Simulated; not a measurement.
# Nb3Mn3Ge3, PBE: a self-consistent calculation at fixed positions

Program: an electronic-structure code (development build), plane waves with its own PAW datasets. The cell is strained, with displaced atoms. It was generated, and needn't be a real material.

## Input

Lengths are in Å, energies in eV and positions fractional. Keys for the starting density, mixing and convergence are left out.

```yaml
crystal:
  lattice:
    - [6.568165, -0.079458, 0.109927]
    - [-3.352896, 5.39962, -0.030132]
    - [0.061032, 0.015919, 3.697746]
  atoms:
    - { symbol: Nb, position: [0.601646, 0.982873, 0.432181] }
    - { symbol: Nb, position: [0.449352, 0.458448, 0.514086] }
    - { symbol: Nb, position: [0.979022, 0.588821, 0.50025] }
    - { symbol: Mn, position: [0.24258, 0.976802, 0.030643] }
    - { symbol: Mn, position: [0.740987, 0.770752, 0.104757] }
    - { symbol: Mn, position: [0.969077, 0.218001, 0.984959] }
    - { symbol: Ge, position: [0.369844, 0.663351, 0.004889] }
    - { symbol: Ge, position: [0.667601, 0.366371, 0.971711] }
    - { symbol: Ge, position: [0.026088, 0.015154, 0.486734] }
kpoints:
  mp_grid: { grid: [3, 4, 5], shift: [0.5, 0.5, 0.0] }
magnetization:
  spin_polarized: false
scf:
  occupations: { method: fermi_dirac }
  lower_state_search: "off"
hamiltonian:
  pseudopotentials: { kind: paw }
  xc: pbe
basis:
  ecutwfc: 420
```

## Result

- Free energy: -38237.7040 eV per cell, -4248.6338 eV per atom (its zero depends on the PAW datasets)
- Energy extrapolated to zero smearing: -38237.5498 eV per cell
- Valence electrons: 126
- k-points at the start of the run: 30
- Spin: not polarised

Electrons near each atom are the smooth valence density's integral over a sphere (radii in Å: Nb 1.40, Mn 1.40, Ge 1.40). The spheres may overlap, only waves up to 11 Å⁻¹ are summed, and the values aren't ionic charges.

| Atom | Electrons |
|---|---|
| Nb 1 | 11.65 |
| Nb 2 | 11.70 |
| Nb 3 | 11.43 |
| Mn 4 | 14.81 |
| Mn 5 | 15.65 |
| Mn 6 | 14.86 |
| Ge 7 | 13.84 |
| Ge 8 | 13.61 |
| Ge 9 | 13.77 |

Long-wave Fourier components of the smooth valence density, as its integral over the cell times exp(-iG·r), in electrons:

| h k l | d, Å | Re | Im |
|---|---|---|---|
| 1 -1 0 | 5.661 | 11.7 | 2.97 |
| 1 0 0 | 5.536 | 2.54 | 6.68 |
| 0 1 0 | 5.359 | 6.63 | 6.26 |
| 0 0 1 | 3.696 | 18.9 | -10.4 |
| 2 -1 0 | 3.282 | 2.51 | 1.46 |
| 1 -2 0 | 3.171 | 9.48 | -3.21 |
| 1 -1 1 | 3.129 | -3.12 | -2.31 |
| 1 0 1 | 3.122 | -1.59 | 1.90 |
| 1 1 0 | 3.105 | 17.9 | -16.0 |
| 1 -1 -1 | 3.062 | -7.19 | 7.22 |
| 0 1 1 | 3.056 | 8.26 | -8.99 |
| 0 1 -1 | 3.029 | -11.2 | 7.00 |
| 1 0 -1 | 3.028 | -10.3 | -1.24 |
| 2 -2 0 | 2.831 | -8.93 | 5.97 |

This state isn't known to be the ground state.
